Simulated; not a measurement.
# Tb4Pt4Ga4, PBEsol: a self-consistent calculation at fixed positions

Program: an electronic-structure code (development build), plane waves with its own PAW datasets. The cell is a slab in vacuum. It was generated, and needn't be a real material.

## Input

Lengths are in Å, energies in eV and positions fractional. Keys for the starting density, mixing and convergence are left out.

```yaml
crystal:
  lattice:
    - [7.297066, 0.0, 0.0]
    - [0.168799, 6.714085, 0.0]
    - [0.0, 0.0, 19.36094885]
  atoms:
    - { symbol: Tb, position: [0.698199, 0.960039, 0.55701511] }
    - { symbol: Tb, position: [0.187765, 0.521654, 0.44479655] }
    - { symbol: Tb, position: [0.809574, 0.465262, 0.56097193] }
    - { symbol: Tb, position: [0.303052, 0.030402, 0.44150606] }
    - { symbol: Pt, position: [0.115824, 0.196164, 0.5589995] }
    - { symbol: Pt, position: [0.598918, 0.282289, 0.44665338] }
    - { symbol: Pt, position: [0.408259, 0.696112, 0.55259658] }
    - { symbol: Pt, position: [0.902106, 0.773288, 0.44410297] }
    - { symbol: Ga, position: [0.422212, 0.312978, 0.55379306] }
    - { symbol: Ga, position: [0.917698, 0.172203, 0.44599502] }
    - { symbol: Ga, position: [0.080305, 0.808132, 0.5550201] }
    - { symbol: Ga, position: [0.591727, 0.656339, 0.43902807] }
kpoints:
  mp_grid: { grid: [3, 3, 1], shift: [0.0, 0.5, 0.0] }
magnetization:
  spin_polarized: false
scf:
  occupations: { method: fermi_dirac }
  lower_state_search: "off"
hamiltonian:
  pseudopotentials: { kind: paw }
  xc: pbesol
efield:
  axis: 3
  dipole_correction: true
  amplitude: 0.007
basis:
  ecutwfc: 420
```

## Result

- Free energy: -103840.6644 eV per cell, -8653.3887 eV per atom (its zero depends on the PAW datasets)
- Energy extrapolated to zero smearing: -103838.9809 eV per cell
- Valence electrons: 200
- k-points at the start of the run: 5
- Spin: not polarised

Electrons near each atom are the smooth valence density's integral over a sphere (radii in Å: Tb 1.40, Pt 1.40, Ga 1.40). The spheres may overlap, only waves up to 11 Å⁻¹ are summed, and the values aren't ionic charges.

| Atom | Electrons |
|---|---|
| Tb 1 | 16.97 |
| Tb 2 | 17.02 |
| Tb 3 | 16.95 |
| Tb 4 | 16.96 |
| Pt 5 | 17.05 |
| Pt 6 | 17.14 |
| Pt 7 | 17.08 |
| Pt 8 | 17.10 |
| Ga 9 | 12.35 |
| Ga 10 | 12.19 |
| Ga 11 | 12.22 |
| Ga 12 | 12.22 |

Long-wave Fourier components of the smooth valence density, as the integral over the cell of the density times exp(-iG·r), in electrons:

| h k l | d, Å | Re | Im |
|---|---|---|---|
| 0 0 1 | 19.361 | -185 | 0.24 |
| 0 0 2 | 9.681 | 144 | -0.38 |
| 1 0 0 | 7.295 | 0.54 | 0.32 |
| 1 0 1 | 6.826 | -1.09 | 0.15 |
| 1 0 -1 | 6.826 | 0.34 | -0.43 |
| 0 1 0 | 6.714 | -2.54 | -0.69 |
| 0 0 3 | 6.454 | -86.9 | 0.32 |
| 0 1 1 | 6.343 | 2.80 | 0.96 |
| 0 1 -1 | 6.343 | 1.89 | 0.34 |
| 1 0 2 | 5.826 | 1.14 | -0.62 |
| 1 0 -2 | 5.826 | -1.30 | -0.10 |
| 0 1 2 | 5.517 | -2.32 | -1.17 |
| 0 1 -2 | 5.517 | -1.25 | 0.09 |
| 1 1 0 | 5.003 | 5.18 | 1.03 |

This state isn't known to be the ground state. Spin polarisation was switched off, and a magnetic state may lie much lower.
